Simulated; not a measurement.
# Cl7Ag2Au2, LDA: a self-consistent calculation at fixed positions

Program: an electronic-structure code (development build), plane waves with its own PAW datasets. The cell is a crystal's, with a point defect. It was generated, and needn't be a real material.

## Input

Lengths are in Å, energies in eV and positions fractional. Keys for the starting density, mixing and convergence are left out.

```yaml
crystal:
  lattice:
    - [-0.110704, 4.223514, -0.077658]
    - [3.208514, -2.299001, 5.405264]
    - [10.278426, 1.942054, -5.362461]
  atoms:
    - { symbol: Cl, position: [0.31078, 0.104002, 0.165527] }
    - { symbol: Cl, position: [0.800876, 0.331786, 0.366613] }
    - { symbol: Cl, position: [0.12163, 0.616093, 0.646963] }
    - { symbol: Cl, position: [0.257442, 0.352608, 0.914434] }
    - { symbol: Cl, position: [0.319731, 0.175143, 0.587325] }
    - { symbol: Cl, position: [0.745499, 0.652802, 0.079177] }
    - { symbol: Cl, position: [0.705528, 0.832374, 0.421785] }
    - { symbol: Ag, position: [0.696677, 0.264092, 0.749232] }
    - { symbol: Ag, position: [0.27197, 0.734445, 0.249103] }
    - { symbol: Au, position: [0.983344, 0.038209, 0.990561] }
    - { symbol: Au, position: [0.531736, 0.49029, 0.51091] }
kpoints:
  mp_grid: { grid: [5, 3, 2], shift: [0.5, 0.5, 0.0] }
magnetization:
  spin_polarized: false
scf:
  occupations: { method: cold, width: 0.0237 }
  lower_state_search: "off"
hamiltonian:
  pseudopotentials: { kind: paw }
  xc: lda
basis:
  ecutwfc: 420
```

## Result

- Free energy: -47954.6052 eV per cell, -4359.5096 eV per atom (its zero depends on the PAW datasets)
- Energy extrapolated to zero smearing: -47954.6049 eV per cell
- Valence electrons: 125
- k-points at the start of the run: 16
- Spin: not polarised

Electrons near each atom are the smooth valence density's integral over a sphere (radii in Å: Cl 1.28, Ag 1.40, Au 1.40). The spheres may overlap, only waves up to 11 Å⁻¹ are summed, and the values aren't ionic charges.

| Atom | Electrons |
|---|---|
| Cl 1 | 6.04 |
| Cl 2 | 6.08 |
| Cl 3 | 6.10 |
| Cl 4 | 6.32 |
| Cl 5 | 6.37 |
| Cl 6 | 6.06 |
| Cl 7 | 6.15 |
| Ag 8 | 17.85 |
| Ag 9 | 17.77 |
| Au 10 | 17.85 |
| Au 11 | 18.04 |

Long-wave Fourier components of the smooth valence density, as its integral over the cell times exp(-iG·r), in electrons:

| h k l | d, Å | Re | Im |
|---|---|---|---|
| 0 0 1 | 11.604 | -5.01 | -2.58 |
| 0 1 0 | 6.207 | -7.55 | -9.77 |
| 0 0 2 | 5.802 | 5.79 | -5.69 |
| 0 1 1 | 5.601 | 61.3 | -8.74 |
| 0 1 -1 | 5.354 | -5.27 | 2.15 |
| 0 1 2 | 4.358 | 5.91 | -1.36 |
| 0 1 -2 | 4.128 | -3.00 | -3.79 |
| 1 -1 0 | 4.033 | 4.95 | -7.14 |
| 1 -1 1 | 3.975 | 13.3 | 8.00 |
| 1 0 0 | 3.874 | -7.04 | 0.65 |
| 0 0 3 | 3.868 | 3.53 | 4.15 |
| 1 0 1 | 3.865 | 8.27 | -5.11 |
| 1 -1 -1 | 3.664 | 1.51 | 5.31 |
| 1 -1 2 | 3.536 | 45.5 | 4.92 |

This state isn't known to be the ground state.
